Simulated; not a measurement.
# O4Al2Rb2, PBE: a self-consistent calculation at fixed positions

Program: an electronic-structure code (development build), plane waves with its own PAW datasets. The cell matches entry 1541490 of the Crystallography Open Database, at 0.995 times its volume per atom.

## Input

Lengths are in Å, energies in eV and positions fractional. Keys for the starting density, mixing and convergence are left out.

```yaml
crystal:
  lattice:
    - [0.0, 3.948783, 3.948783]
    - [3.948783, 0.0, 3.948783]
    - [3.948783, 3.948783, 0.0]
  atoms:
    - { symbol: O, position: [0.125, 0.125, 0.125] }
    - { symbol: O, position: [0.625, 0.125, 0.125] }
    - { symbol: O, position: [0.125, 0.125, 0.625] }
    - { symbol: O, position: [0.125, 0.625, 0.125] }
    - { symbol: Al, position: [0.0, 0.0, 0.0] }
    - { symbol: Al, position: [0.25, 0.25, 0.25] }
    - { symbol: Rb, position: [0.5, 0.5, 0.5] }
    - { symbol: Rb, position: [0.75, 0.75, 0.75] }
kpoints:
  mp_grid: { grid: [4, 4, 4], shift: [0.0, 0.0, 0.0] }
magnetization:
  spin_polarized: false
scf:
  occupations: { method: fermi_dirac }
  lower_state_search: "off"
hamiltonian:
  pseudopotentials: { kind: paw }
  xc: pbe
basis:
  ecutwfc: 420
```

## Result

- Free energy: -9889.2464 eV per cell, -1236.1558 eV per atom (its zero depends on the PAW datasets)
- Energy extrapolated to zero smearing: -9889.2464 eV per cell
- Valence electrons: 48
- k-points at the start of the run: 8
- Spin: not polarised

Electrons near each atom are the smooth valence density's integral over a sphere (radii in Å: O 0.95, Al 1.40, Rb 1.40). The spheres may overlap, only waves up to 11 Å⁻¹ are summed, and the values aren't ionic charges.

| Atom | Electrons |
|---|---|
| O 1 | 5.86 |
| O 2 | 5.86 |
| O 3 | 5.86 |
| O 4 | 5.86 |
| Al 5 | 5.16 |
| Al 6 | 5.16 |
| Rb 7 | 7.47 |
| Rb 8 | 7.47 |

Long-wave Fourier components of the smooth valence density, as its integral over the cell times exp(-iG·r), in electrons:

| h k l | d, Å | Re | Im |
|---|---|---|---|
| 0 0 1 | 4.560 | 3.03 | -3.03 |
| 0 1 0 | 4.560 | 3.03 | -3.03 |
| 1 0 0 | 4.560 | 3.03 | -3.03 |
| 1 1 1 | 4.560 | 3.03 | 3.03 |
| 0 1 -1 | 2.792 | 8.12 | 0.00 |
| 1 0 -1 | 2.792 | 8.12 | 0.00 |
| 1 1 2 | 2.792 | 8.12 | 0.00 |
| 1 2 1 | 2.792 | 8.12 | 0.00 |
| 1 -1 0 | 2.792 | 8.12 | 0.00 |
| 2 1 1 | 2.792 | 8.12 | 0.00 |
| 0 1 2 | 2.381 | -8.17 | -8.17 |
| 0 2 1 | 2.381 | -8.17 | -8.17 |
| 1 0 2 | 2.381 | -8.17 | -8.17 |
| 1 1 -1 | 2.381 | -8.17 | 8.17 |

This state isn't known to be the ground state.
